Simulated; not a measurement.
# S2Sr2, LC-ωPBE: a self-consistent calculation at fixed positions

Program: an electronic-structure code (development build), plane waves with its own PAW datasets. The cell is strained, with displaced atoms. It was generated, and needn't be a real material.

## Input

Lengths are in Å, energies in eV and positions fractional. Keys for the starting density, mixing and convergence are left out.

```yaml
crystal:
  lattice:
    - [-3.065507, 6.274697, 2.961894]
    - [3.181716, 0.101967, 2.87417]
    - [3.138868, 3.101622, 0.144815]
  atoms:
    - { symbol: S, position: [0.942154, 0.984533, 0.000572] }
    - { symbol: S, position: [0.52092, 0.480238, 0.015942] }
    - { symbol: Sr, position: [0.310819, 0.749015, 0.447054] }
    - { symbol: Sr, position: [0.743271, 0.291891, 0.476173] }
kpoints:
  mp_grid: { grid: [2, 3, 3], shift: [0, 0, 0] }
magnetization:
  spin_polarized: false
scf:
  occupations: { method: fermi_dirac, width: 0.0659 }
hamiltonian:
  pseudopotentials: { kind: paw }
  xc: lc_wpbe
basis:
  ecutwfc: 420
```

## Result

The hybrid ran on the mesh above. Its free energy and density were then corrected to a 3×5×5 mesh, by adding the change that a PBE run showed between the two meshes.

- Free energy: -8904.2295 eV per cell, -2226.0574 eV per atom (its zero depends on the PAW datasets)
- Valence electrons: 32
- k-points at the start of the run: 10
- Spin: not polarised

Electrons near each atom are the smooth valence density's integral over a sphere (radii in Å: S 1.32, Sr 1.40). The spheres may overlap, only waves up to 11 Å⁻¹ are summed, and the values aren't ionic charges.

| Atom | Electrons |
|---|---|
| S 1 | 5.42 |
| S 2 | 5.51 |
| Sr 3 | 8.00 |
| Sr 4 | 8.16 |

Long-wave Fourier components of the smooth valence density, as the integral over the cell of the density times exp(-iG·r), in electrons:

| h k l | d, Å | Re | Im |
|---|---|---|---|
| 1 0 0 | 7.001 | -3.59 | 3.33 |
| 0 1 1 | 3.797 | 2.57 | 0.65 |
| 1 0 1 | 3.620 | 1.19 | 2.20 |
| 1 1 1 | 3.593 | -4.32 | 1.86 |
| 2 0 0 | 3.500 | -3.38 | 4.76 |
| 0 1 0 | 3.428 | -1.44 | 0.04 |
| 1 -1 0 | 3.428 | -3.52 | 0.46 |
| 0 0 1 | 3.360 | -3.64 | -2.86 |
| 1 -1 -1 | 3.130 | 14.3 | -2.07 |
| 2 0 1 | 3.089 | 13.9 | 0.01 |
| 1 1 0 | 2.818 | 12.7 | -1.31 |
| 2 -1 0 | 2.818 | 4.20 | 1.29 |
| 2 1 1 | 2.813 | 0.93 | 1.85 |
| 1 0 -1 | 2.656 | 2.03 | -0.18 |

This state isn't known to be the ground state.
